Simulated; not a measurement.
# Ba2BiYO6, r2SCAN: a self-consistent calculation at fixed positions

Program: an electronic-structure code (development build), plane waves with its own PAW datasets. The cell is strained, with displaced atoms. It was generated, and needn't be a real material.

## Input

Lengths are in Å, energies in eV and positions fractional. Keys for the starting density, mixing and convergence are left out.

```yaml
crystal:
  lattice:
    - [0.096406, 4.263348, 4.300403]
    - [4.38235, 0.045666, 4.351142]
    - [4.361189, 4.292926, 0.066828]
  atoms:
    - { symbol: Ba, position: [0.194057, 0.288792, 0.230291] }
    - { symbol: Ba, position: [0.729304, 0.727713, 0.776443] }
    - { symbol: Bi, position: [0.011334, 0.022287, 0.961758] }
    - { symbol: "Y", position: [0.535146, 0.505356, 0.461378] }
    - { symbol: O, position: [0.741704, 0.25578, 0.25278] }
    - { symbol: O, position: [0.192964, 0.810356, 0.230311] }
    - { symbol: O, position: [0.265054, 0.763203, 0.742748] }
    - { symbol: O, position: [0.767672, 0.232031, 0.73448] }
    - { symbol: O, position: [0.218498, 0.278949, 0.670883] }
    - { symbol: O, position: [0.754961, 0.773844, 0.263868] }
kpoints:
  mp_grid: { grid: [4, 4, 4], shift: [0.5, 0.0, 0.0] }
magnetization:
  spin_polarized: false
scf:
  occupations: { method: cold, width: 0.0174 }
  lower_state_search: "off"
hamiltonian:
  pseudopotentials: { kind: paw }
  xc: r2scan
basis:
  ecutwfc: 500
```

## Result

- Free energy: -31620.2907 eV per cell, -3162.0291 eV per atom (its zero depends on the PAW datasets)
- Energy extrapolated to zero smearing: -31620.2907 eV per cell
- Valence electrons: 82
- k-points at the start of the run: 32
- Spin: not polarised

Electrons near each atom are the smooth valence density's integral over a sphere (radii in Å: Ba 1.40, Bi 1.40, Y 1.40, O 0.95). The spheres may overlap, only waves up to 11 Å⁻¹ are summed, and the values aren't ionic charges.

| Atom | Electrons |
|---|---|
| Ba 1 | 7.36 |
| Ba 2 | 7.34 |
| Bi 3 | 13.37 |
| Y 4 | 9.29 |
| O 5 | 5.74 |
| O 6 | 5.74 |
| O 7 | 5.71 |
| O 8 | 5.76 |
| O 9 | 5.72 |
| O 10 | 5.71 |

Long-wave Fourier components of the smooth valence density, as the integral over the cell of the density times exp(-iG·r), in electrons:

| h k l | d, Å | Re | Im |
|---|---|---|---|
| 1 1 1 | 5.034 | 7.50 | 0.79 |
| 0 1 0 | 4.963 | 3.54 | -1.49 |
| 0 0 1 | 4.931 | 1.64 | 0.03 |
| 1 0 0 | 4.886 | 7.81 | 1.69 |
| 0 1 1 | 4.322 | 16.2 | 4.04 |
| 1 1 0 | 4.291 | 16.9 | -6.20 |
| 1 0 1 | 4.255 | 17.0 | -0.16 |
| 1 2 1 | 3.087 | 11.5 | 0.96 |
| 1 1 2 | 3.059 | 8.19 | 5.22 |
| 2 1 1 | 3.026 | 11.8 | -3.34 |
| 0 1 -1 | 3.016 | 11.2 | 0.11 |
| 1 -1 0 | 3.006 | 11.0 | 1.25 |
| 1 0 -1 | 3.005 | 9.57 | -1.48 |
| 1 2 2 | 2.634 | 5.09 | 0.74 |

This state isn't known to be the ground state.
